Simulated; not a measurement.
# Rh4Te8, PBE: a self-consistent calculation at fixed positions

Program: an electronic-structure code (development build), plane waves with its own PAW datasets. The cell is a slab in vacuum. It was generated, and needn't be a real material.

## Input

Lengths are in Å, energies in eV and positions fractional. Keys for the starting density, mixing and convergence are left out.

```yaml
crystal:
  lattice:
    - [6.577541, 0.0, 0.0]
    - [0.159706, -6.456292, 0.0]
    - [0.0, 0.0, 16.620852]
  atoms:
    - { symbol: Rh, position: [0.001172, 0.001102, 0.024694] }
    - { symbol: Rh, position: [0.492002, 0.99478, 0.220738] }
    - { symbol: Rh, position: [0.991306, 0.497645, 0.222915] }
    - { symbol: Rh, position: [0.492681, 0.496436, 0.024582] }
    - { symbol: Te, position: [0.360671, 0.361913, 0.166963] }
    - { symbol: Te, position: [0.858983, 0.632188, 0.081848] }
    - { symbol: Te, position: [0.616683, 0.133199, 0.365149] }
    - { symbol: Te, position: [0.137601, 0.854393, 0.278654] }
    - { symbol: Te, position: [0.625041, 0.619956, 0.281974] }
    - { symbol: Te, position: [0.126743, 0.347538, 0.363943] }
    - { symbol: Te, position: [0.368085, 0.850462, 0.084624] }
    - { symbol: Te, position: [0.855719, 0.139585, 0.168609] }
kpoints:
  mp_grid: { grid: [3, 3, 1], shift: [0.5, 0.5, 0.0] }
magnetization:
  spin_polarized: false
scf:
  occupations: { method: fermi_dirac }
  lower_state_search: "off"
hamiltonian:
  pseudopotentials: { kind: paw }
  xc: pbe
basis:
  ecutwfc: 420
```

## Result

- Free energy: -81449.0736 eV per cell, -6787.4228 eV per atom (its zero depends on the PAW datasets)
- Energy extrapolated to zero smearing: -81448.9335 eV per cell
- Valence electrons: 196
- k-points at the start of the run: 5
- Spin: not polarised

Electrons near each atom are the smooth valence density's integral over a sphere (radii in Å: Rh 1.40, Te 1.40). The spheres may overlap, only waves up to 11 Å⁻¹ are summed, and the values aren't ionic charges.

| Atom | Electrons |
|---|---|
| Rh 1 | 15.95 |
| Rh 2 | 16.35 |
| Rh 3 | 16.35 |
| Rh 4 | 16.03 |
| Te 5 | 14.04 |
| Te 6 | 14.02 |
| Te 7 | 13.93 |
| Te 8 | 13.98 |
| Te 9 | 13.97 |
| Te 10 | 13.93 |
| Te 11 | 14.06 |
| Te 12 | 14.02 |

Long-wave Fourier components of the smooth valence density, as its integral over the cell times exp(-iG·r), in electrons:

| h k l | d, Å | Re | Im |
|---|---|---|---|
| 0 0 1 | 16.621 | 54.9 | -135 |
| 0 0 2 | 8.310 | -30.9 | -31.4 |
| 1 0 0 | 6.575 | -2.33 | -1.34 |
| 0 1 0 | 6.456 | -1.61 | -1.09 |
| 1 0 1 | 6.114 | -1.00 | 1.85 |
| 1 0 -1 | 6.114 | 0.90 | -1.68 |
| 0 1 1 | 6.018 | -5.11 | 19.1 |
| 0 1 -1 | 6.018 | 2.31 | 16.8 |
| 0 0 3 | 5.540 | 21.4 | -6.56 |
| 1 0 2 | 5.157 | 0.97 | 0.56 |
| 1 0 -2 | 5.157 | -0.23 | 0.31 |
| 0 1 2 | 5.098 | 13.7 | 5.44 |
| 0 1 -2 | 5.098 | -12.8 | 3.64 |
| 1 1 0 | 4.665 | 0.69 | -3.04 |

This state isn't known to be the ground state.
